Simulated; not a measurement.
# H8Cl2N4Zn, r2SCAN: a self-consistent calculation at fixed positions

Program: an electronic-structure code (development build), plane waves with its own PAW datasets. The cell is strained, with displaced atoms. It was generated, and needn't be a real material.

## Input

Lengths are in Å, energies in eV and positions fractional. Keys for the starting density, mixing and convergence are left out.

```yaml
crystal:
  lattice:
    - [4.503931, 3.90115, 0.023937]
    - [4.564144, -3.969498, 0.077398]
    - [1.07053, 0.018454, -3.912648]
  atoms:
    - { symbol: H, position: [0.32989, 0.994366, 0.453575] }
    - { symbol: H, position: [0.998852, 0.6772, 0.532017] }
    - { symbol: H, position: [0.680033, 0.000287, 0.534151] }
    - { symbol: H, position: [0.004529, 0.330571, 0.451641] }
    - { symbol: Cl, position: [0.287974, 0.284487, 0.996758] }
    - { symbol: Cl, position: [0.707284, 0.708256, 0.014136] }
    - { symbol: "N", position: [0.234403, 0.857944, 0.608841] }
    - { symbol: "N", position: [0.140569, 0.762699, 0.384817] }
    - { symbol: "N", position: [0.759941, 0.143849, 0.377479] }
    - { symbol: "N", position: [0.863036, 0.237566, 0.618751] }
    - { symbol: H, position: [0.395728, 0.731837, 0.684918] }
    - { symbol: H, position: [0.269091, 0.617257, 0.329373] }
    - { symbol: H, position: [0.616106, 0.270363, 0.327029] }
    - { symbol: H, position: [0.733429, 0.383707, 0.671532] }
    - { symbol: Zn, position: [0.000713, 0.997528, 0.997424] }
kpoints:
  mp_grid: { grid: [3, 3, 5], shift: [0.5, 0.5, 0.5] }
magnetization:
  spin_polarized: false
scf:
  occupations: { method: fermi_dirac }
  lower_state_search: "off"
hamiltonian:
  pseudopotentials: { kind: paw }
  xc: r2scan
basis:
  ecutwfc: 500
```

## Result

- Free energy: -7164.5804 eV per cell, -477.6387 eV per atom (its zero depends on the PAW datasets)
- Energy extrapolated to zero smearing: -7164.5804 eV per cell
- Valence electrons: 54
- k-points at the start of the run: 23
- Spin: not polarised

Electrons near each atom are the smooth valence density's integral over a sphere (radii in Å: H 0.66, Cl 1.28, N 1.02, Zn 1.40). The spheres may overlap, only waves up to 11 Å⁻¹ are summed, and the values aren't ionic charges.

| Atom | Electrons |
|---|---|
| H 1 | 0.84 |
| H 2 | 0.88 |
| H 3 | 0.85 |
| H 4 | 0.80 |
| Cl 5 | 6.23 |
| Cl 6 | 6.22 |
| N 7 | 5.40 |
| N 8 | 5.48 |
| N 9 | 5.34 |
| N 10 | 5.30 |
| H 11 | 0.70 |
| H 12 | 0.81 |
| H 13 | 0.84 |
| H 14 | 0.81 |
| Zn 15 | 11.43 |

Long-wave Fourier components of the smooth valence density, as its integral over the cell times exp(-iG·r), in electrons:

| h k l | d, Å | Re | Im |
|---|---|---|---|
| 0 1 0 | 5.911 | 13.7 | 0.10 |
| 1 0 0 | 5.806 | 13.7 | -0.10 |
| 1 1 0 | 4.386 | 15.2 | -0.26 |
| 1 -1 0 | 3.935 | 4.79 | -0.29 |
| 0 0 1 | 3.924 | 3.66 | -0.45 |
| 1 0 1 | 3.557 | 3.73 | 0.46 |
| 0 1 1 | 3.542 | 3.99 | -0.04 |
| 1 1 1 | 3.381 | -0.45 | 0.14 |
| 0 1 -1 | 3.051 | 2.23 | -0.18 |
| 1 0 -1 | 3.013 | 2.06 | -0.14 |
| 0 2 0 | 2.956 | -6.38 | 0.07 |
| 2 0 0 | 2.903 | -5.66 | -0.45 |
| 1 -1 1 | 2.797 | 22.4 | 0.19 |
| 1 -1 -1 | 2.760 | 22.4 | -0.19 |

This state isn't known to be the ground state.
